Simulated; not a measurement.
# F4, a composed functional: a self-consistent calculation at fixed positions

Program: an electronic-structure code (development build), plane waves with its own PAW datasets. The cell is strained, with displaced atoms. It was generated, and needn't be a real material.

## Input

Lengths are in Å, energies in eV and positions fractional. Keys for the starting density, mixing and convergence are left out.

```yaml
crystal:
  lattice:
    - [2.848943, 1.66414, -0.025588]
    - [2.781676, -1.551346, 0.018805]
    - [1.58127, 0.127867, -7.160082]
  atoms:
    - { symbol: F, position: [0.054913, 0.047855, 0.902316] }
    - { symbol: F, position: [0.946773, 0.948861, 0.104426] }
    - { symbol: F, position: [0.504463, 0.500786, 0.401046] }
    - { symbol: F, position: [0.500973, 0.493346, 0.597305] }
kpoints:
  mp_grid: { grid: [6, 7, 3], shift: [0.0, 0.0, 0.5] }
magnetization:
  spin_polarized: false
scf:
  occupations: { method: fermi_dirac }
  lower_state_search: "off"
hamiltonian:
  pseudopotentials: { kind: paw }
  xc: { exchange: { b88: 0.44, rpbe: 0.56 }, correlation: pbe }
basis:
  ecutwfc: 420
```

## Result

- Free energy: -3229.8363 eV per cell, -807.4591 eV per atom (its zero depends on the PAW datasets)
- Energy extrapolated to zero smearing: -3229.8363 eV per cell
- Valence electrons: 28
- k-points at the start of the run: 64
- Spin: not polarised

Electrons near each atom are the smooth valence density's integral over a sphere (radii in Å: F 0.96). The spheres may overlap, only waves up to 11 Å⁻¹ are summed, and the values aren't ionic charges.

| Atom | Electrons |
|---|---|
| F 1 | 6.52 |
| F 2 | 6.52 |
| F 3 | 6.57 |
| F 4 | 6.57 |

Long-wave Fourier components of the smooth valence density, as its integral over the cell times exp(-iG·r), in electrons:

| h k l | d, Å | Re | Im |
|---|---|---|---|
| 0 0 1 | 7.156 | -0.14 | -0.28 |
| 0 0 2 | 3.578 | 7.12 | -0.10 |
| 1 0 0 | 2.815 | -0.56 | 0.12 |
| 1 1 1 | 2.773 | 1.59 | -0.21 |
| 1 0 1 | 2.749 | 17.6 | -0.35 |
| 1 1 0 | 2.747 | 17.8 | 0.05 |
| 0 1 0 | 2.733 | -0.46 | -0.08 |
| 0 1 1 | 2.628 | 17.1 | 0.09 |
| 1 0 -1 | 2.508 | 12.8 | -0.08 |
| 0 1 -1 | 2.484 | 12.9 | 0.27 |
| 1 1 2 | 2.449 | 10.8 | -0.24 |
| 1 1 -1 | 2.397 | -4.62 | 0.09 |
| 0 0 3 | 2.385 | -0.47 | 0.25 |
| 1 0 2 | 2.373 | 2.29 | -0.23 |

This state isn't known to be the ground state.
